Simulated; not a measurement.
# O2H2Na2, PBE: a self-consistent calculation at fixed positions

Program: an electronic-structure code (development build), plane waves with its own PAW datasets. The cell matches entry 2310820 of the Crystallography Open Database, at 0.985 times its volume per atom.

## Input

Lengths are in Å, energies in eV and positions fractional. Keys for the starting density, mixing and convergence are left out.

```yaml
crystal:
  lattice:
    - [3.328612, 0.0, 0.0]
    - [0.0, 3.428122, 0.0]
    - [1.269241, 0.0, 5.688941]
  atoms:
    - { symbol: O, position: [0.164, 0.25, 0.236] }
    - { symbol: O, position: [0.836, 0.75, 0.764] }
    - { symbol: H, position: [0.073, 0.25, 0.389] }
    - { symbol: H, position: [0.927, 0.75, 0.611] }
    - { symbol: Na, position: [0.32, 0.25, 0.821] }
    - { symbol: Na, position: [0.68, 0.75, 0.179] }
kpoints:
  mp_grid: { grid: [6, 5, 3], shift: [0.5, 0.5, 0.0] }
magnetization:
  spin_polarized: false
scf:
  occupations: { method: fermi_dirac }
  lower_state_search: "off"
hamiltonian:
  pseudopotentials: { kind: paw }
  xc: pbe
basis:
  ecutwfc: 420
```

## Result

- Free energy: -4141.8810 eV per cell, -690.3135 eV per atom (its zero depends on the PAW datasets)
- Energy extrapolated to zero smearing: -4141.8810 eV per cell
- Valence electrons: 32
- k-points at the start of the run: 27
- Spin: not polarised

Electrons near each atom are the smooth valence density's integral over a sphere (radii in Å: O 0.95, H 0.66, Na 1.40). The spheres may overlap, only waves up to 11 Å⁻¹ are summed, and the values aren't ionic charges.

| Atom | Electrons |
|---|---|
| O 1 | 5.92 |
| O 2 | 5.92 |
| H 3 | 1.34 |
| H 4 | 1.34 |
| Na 5 | 8.40 |
| Na 6 | 8.40 |

Long-wave Fourier components of the smooth valence density, as its integral over the cell times exp(-iG·r), in electrons:

| h k l | d, Å | Re | Im |
|---|---|---|---|
| 0 0 1 | 5.689 | 6.79 | 0.00 |
| 1 0 0 | 3.249 | 0.13 | 0.00 |
| 1 0 1 | 3.130 | -0.12 | 0.00 |
| 0 1 1 | 2.936 | 2.20 | 0.00 |
| 0 1 -1 | 2.936 | -2.20 | 0.00 |
| 0 0 2 | 2.845 | -17.1 | 0.00 |
| 1 0 -1 | 2.589 | -5.44 | 0.00 |
| 1 0 2 | 2.417 | 7.22 | 0.00 |
| 1 1 0 | 2.358 | -17.5 | 0.00 |
| 1 -1 0 | 2.358 | 17.5 | 0.00 |
| 1 1 1 | 2.311 | -13.6 | 0.00 |
| 1 -1 1 | 2.311 | 13.6 | 0.00 |
| 0 1 2 | 2.189 | 8.46 | 0.00 |
| 0 1 -2 | 2.189 | -8.46 | 0.00 |

This state isn't known to be the ground state.
